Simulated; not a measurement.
# Br4Nb2Na2, PBEsol: a self-consistent calculation at fixed positions

Program: an electronic-structure code (development build), plane waves with its own PAW datasets. The cell is a known structure type with other elements put in, at an estimated volume. It was generated, and needn't be a real material.

## Input

Lengths are in Å, energies in eV and positions fractional. Keys for the starting density, mixing and convergence are left out.

```yaml
crystal:
  lattice:
    - [1.82369654, 3.1587325, 0.0]
    - [-1.82369654, 3.1587325, 0.0]
    - [0.0, 0.0, 15.73384893]
  atoms:
    - { symbol: Br, position: [0.3333, 0.3334, 0.142] }
    - { symbol: Br, position: [0.6666, 0.6667, 0.642] }
    - { symbol: Br, position: [0.3333, 0.3334, 0.358] }
    - { symbol: Br, position: [0.6667, 0.6667, 0.858] }
    - { symbol: Nb, position: [0.0, 0.0, 0.25], spin: 1, spin_axis: [1.0, 0.0, 0.0] }
    - { symbol: Nb, position: [0.0, 0.0, 0.75], spin: 1, spin_axis: [-0.5, 0.86602, 0.0] }
    - { symbol: Na, position: [0.0, 0.0, 0.0] }
    - { symbol: Na, position: [0.0, 0.0, 0.5] }
kpoints:
  mp_grid: { grid: [6, 6, 2], shift: [0.0, 0.0, 0.5] }
magnetization:
  noncollinear: true
  spin_orbit: false
scf:
  occupations: { method: fermi_dirac }
hamiltonian:
  pseudopotentials: { kind: paw }
  xc: pbesol
basis:
  ecutwfc: 420
```

## Result

- Free energy: -22890.9418 eV per cell, -2861.3677 eV per atom (its zero depends on the PAW datasets)
- Energy extrapolated to zero smearing: -22890.7934 eV per cell
- Valence electrons: 72
- k-points at the start of the run: 21
- Spin: spinor wavefunctions
- Total spin moment of the cell: about (0.0, 0.0, 0.0) μB

Electrons near each atom are the smooth valence density's integral over a sphere (radii in Å: Br 1.40, Nb 1.40, Na 1.40). The spheres may overlap, only waves up to 11 Å⁻¹ are summed, and the values aren't ionic charges. The spin moments are the program's own, under a smooth weight round each atom that overlaps its neighbours', so an atom can show some of a neighbour's spin and they needn't add up to the total.

| Atom | Electrons | Spin moment (x, y, z), μB |
|---|---|---|
| Br 1 | 6.19 | 0.01, -0.01, 0.00 |
| Br 2 | 6.19 | -0.01, 0.01, 0.00 |
| Br 3 | 6.19 | 0.01, -0.01, 0.00 |
| Br 4 | 6.19 | -0.01, 0.01, 0.00 |
| Nb 5 | 11.27 | 0.17, -0.10, 0.00 |
| Nb 6 | 11.27 | -0.17, 0.10, 0.00 |
| Na 7 | 8.28 | 0.00, 0.00, 0.00 |
| Na 8 | 8.28 | 0.00, 0.00, 0.00 |

Long-wave Fourier components of the smooth valence density, as its integral over the cell times exp(-iG·r), in electrons:

| h k l | d, Å | Re | Im |
|---|---|---|---|
| 0 0 2 | 7.867 | -11.7 | 0.00 |
| 0 0 4 | 3.933 | 17.0 | 0.00 |
| 0 1 0 | 3.159 | 21.6 | 0.00 |
| 1 1 0 | 3.159 | 21.6 | 0.00 |
| 1 0 0 | 3.159 | 21.6 | 0.00 |
| 0 1 1 | 3.097 | -7.94 | 0.00 |
| 0 1 -1 | 3.097 | 7.94 | 0.00 |
| 1 0 1 | 3.097 | -7.94 | 0.00 |
| 1 0 -1 | 3.097 | 7.94 | 0.00 |
| 1 1 1 | 3.097 | 7.94 | 0.00 |
| 1 1 -1 | 3.097 | -7.94 | 0.00 |
| 0 1 2 | 2.931 | 1.10 | 0.00 |
| 0 1 -2 | 2.931 | 1.10 | 0.00 |
| 1 0 2 | 2.931 | 1.10 | 0.00 |

This state isn't known to be the ground state.
